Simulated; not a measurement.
# CaH4Hf2, r2SCAN: a self-consistent calculation at fixed positions

Program: an electronic-structure code (development build), plane waves with its own PAW datasets. The cell is a stack of two films. It was generated, and needn't be a real material.

## Input

Lengths are in Å, energies in eV and positions fractional. Keys for the starting density, mixing and convergence are left out.

```yaml
crystal:
  lattice:
    - [3.55162, -0.015158, 0.002819]
    - [-1.371799, 3.332768, -0.017473]
    - [0.007211, -0.045476, 9.413587]
  atoms:
    - { symbol: Ca, position: [0.731177, 0.055741, 0.217219] }
    - { symbol: H, position: [0.908925, 0.905025, 0.560944] }
    - { symbol: H, position: [0.371287, 0.574284, 0.800676] }
    - { symbol: H, position: [0.603387, 0.186278, 0.675398] }
    - { symbol: H, position: [0.034431, 0.86052, 0.918515] }
    - { symbol: Hf, position: [0.596707, 0.302746, 0.493164] }
    - { symbol: Hf, position: [0.01226, 0.899976, 0.734441] }
kpoints:
  mp_grid: { grid: [6, 5, 2], shift: [0.0, 0.5, 0.0] }
magnetization:
  spin_polarized: false
scf:
  occupations: { method: fermi_dirac }
  lower_state_search: "off"
hamiltonian:
  pseudopotentials: { kind: paw }
  xc: r2scan
basis:
  ecutwfc: 500
```

## Result

- Free energy: -33349.9962 eV per cell, -4764.2852 eV per atom (its zero depends on the PAW datasets)
- Energy extrapolated to zero smearing: -33349.9373 eV per cell
- Valence electrons: 66
- k-points at the start of the run: 32
- Spin: not polarised

Electrons near each atom are the smooth valence density's integral over a sphere (radii in Å: Ca 1.40, H 0.66, Hf 1.40). The spheres may overlap, only waves up to 11 Å⁻¹ are summed, and the values aren't ionic charges.

| Atom | Electrons |
|---|---|
| Ca 1 | 8.44 |
| H 2 | 0.78 |
| H 3 | 0.65 |
| H 4 | 0.77 |
| H 5 | 0.72 |
| Hf 6 | 23.97 |
| Hf 7 | 24.12 |

Long-wave Fourier components of the smooth valence density, as its integral over the cell times exp(-iG·r), in electrons:

| h k l | d, Å | Re | Im |
|---|---|---|---|
| 0 0 1 | 9.413 | -25.5 | 17.2 |
| 0 0 2 | 4.707 | -6.54 | -5.15 |
| 0 1 0 | 3.327 | 15.3 | -7.84 |
| 1 0 0 | 3.279 | 2.87 | 14.9 |
| 0 1 -1 | 3.146 | 18.4 | 6.53 |
| 0 0 3 | 3.138 | -15.6 | -13.3 |
| 0 1 1 | 3.127 | -8.22 | 25.4 |
| 1 0 -1 | 3.098 | 5.45 | -28.1 |
| 1 0 1 | 3.094 | 20.2 | 8.83 |
| 1 -1 0 | 2.977 | 6.70 | -23.2 |
| 1 -1 1 | 2.843 | 17.7 | 33.2 |
| 1 -1 -1 | 2.833 | -11.9 | 2.62 |
| 0 1 -2 | 2.729 | -23.1 | -16.9 |
| 0 1 2 | 2.704 | -20.0 | -27.7 |

This state isn't known to be the ground state.
